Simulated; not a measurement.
# SrF6Cr, r2SCAN +U: a self-consistent calculation at fixed positions

Program: an electronic-structure code (development build), plane waves with its own PAW datasets. The cell matches entry 1525279 of the Crystallography Open Database, at 1.046 times its volume per atom.

## Input

Lengths are in Å, energies in eV and positions fractional. Keys for the starting density, mixing and convergence are left out.

```yaml
crystal:
  lattice:
    - [3.60844526, 2.08333529, 2.32238908]
    - [-3.60844526, 2.08333529, 2.32238908]
    - [0.0, -4.16667058, 2.32238908]
  atoms:
    - { symbol: Sr, position: [0.5, 0.5, 0.5] }
    - { symbol: F, position: [0.263, 0.888, 0.263] }
    - { symbol: F, position: [0.263, 0.263, 0.888] }
    - { symbol: F, position: [0.888, 0.263, 0.263] }
    - { symbol: F, position: [0.737, 0.112, 0.737] }
    - { symbol: F, position: [0.112, 0.737, 0.737] }
    - { symbol: F, position: [0.737, 0.737, 0.112] }
    - { symbol: Cr, position: [0.0, 0.0, 0.0] }
kpoints:
  mp_grid: { grid: [4, 4, 4], shift: [0.5, 0.5, 0.5] }
magnetization:
  spin_polarized: true
scf:
  occupations: { method: methfessel_paxton, width: 0.1849 }
hamiltonian:
  pseudopotentials: { kind: paw }
  xc: r2scan
  hubbard:
    projectors: all-electron-ortho-atomic
    sites: [{ species: Cr, l: d, u_eff: 5.43 }]
basis:
  ecutwfc: 500
```

## Result

- Free energy: -11801.2540 eV per cell, -1475.1568 eV per atom (its zero depends on the PAW datasets)
- Energy extrapolated to zero smearing: -11801.2540 eV per cell
- Valence electrons: 66
- k-points at the start of the run: 32 (the crystal's symmetry wasn't imposed)
- Spin: collinear
- Total spin moment of the cell: about 2.0 μB

Electrons near each atom are the smooth valence density's integral over a sphere (radii in Å: Sr 1.40, F 0.96, Cr 1.40). The spheres may overlap, only waves up to 11 Å⁻¹ are summed, and the values aren't ionic charges. The spin moments are the program's own, from other spheres that don't overlap.

| Atom | Electrons | Spin moment, μB |
|---|---|---|
| Sr 1 | 7.89 | 0.00 |
| F 2 | 6.76 | -0.02 |
| F 3 | 6.76 | -0.02 |
| F 4 | 6.76 | 0.00 |
| F 5 | 6.76 | -0.02 |
| F 6 | 6.76 | 0.00 |
| F 7 | 6.76 | -0.02 |
| Cr 8 | 15.00 | 1.73 |

Eigenvalues of the Hubbard occupation matrices (spin up; spin down):

- Cr 8 3d: 0.26 0.33 0.36 0.97 0.97; 0.11 0.12 0.15 0.27 0.28

Long-wave Fourier components of the smooth valence density, as its integral over the cell times exp(-iG·r), in electrons:

| h k l | d, Å | Re | Im |
|---|---|---|---|
| 1 0 0 | 4.652 | 12.1 | 0.00 |
| 0 1 0 | 4.652 | 12.1 | 0.00 |
| 0 0 1 | 4.652 | 12.1 | 0.00 |
| 1 -1 0 | 3.608 | 10.5 | 0.00 |
| 1 0 -1 | 3.608 | 10.5 | 0.00 |
| 0 1 -1 | 3.608 | 10.5 | 0.00 |
| 0 1 1 | 3.043 | 15.7 | 0.00 |
| 1 0 1 | 3.043 | 15.8 | 0.00 |
| 1 1 0 | 3.043 | 15.8 | 0.00 |
| 1 -1 1 | 2.851 | 13.7 | 0.00 |
| 1 -1 -1 | 2.851 | 13.7 | 0.00 |
| 1 1 -1 | 2.851 | 13.7 | 0.00 |
| 2 0 0 | 2.326 | -5.97 | 0.00 |
| 0 2 0 | 2.326 | -6.07 | 0.00 |

This state isn't known to be the ground state.
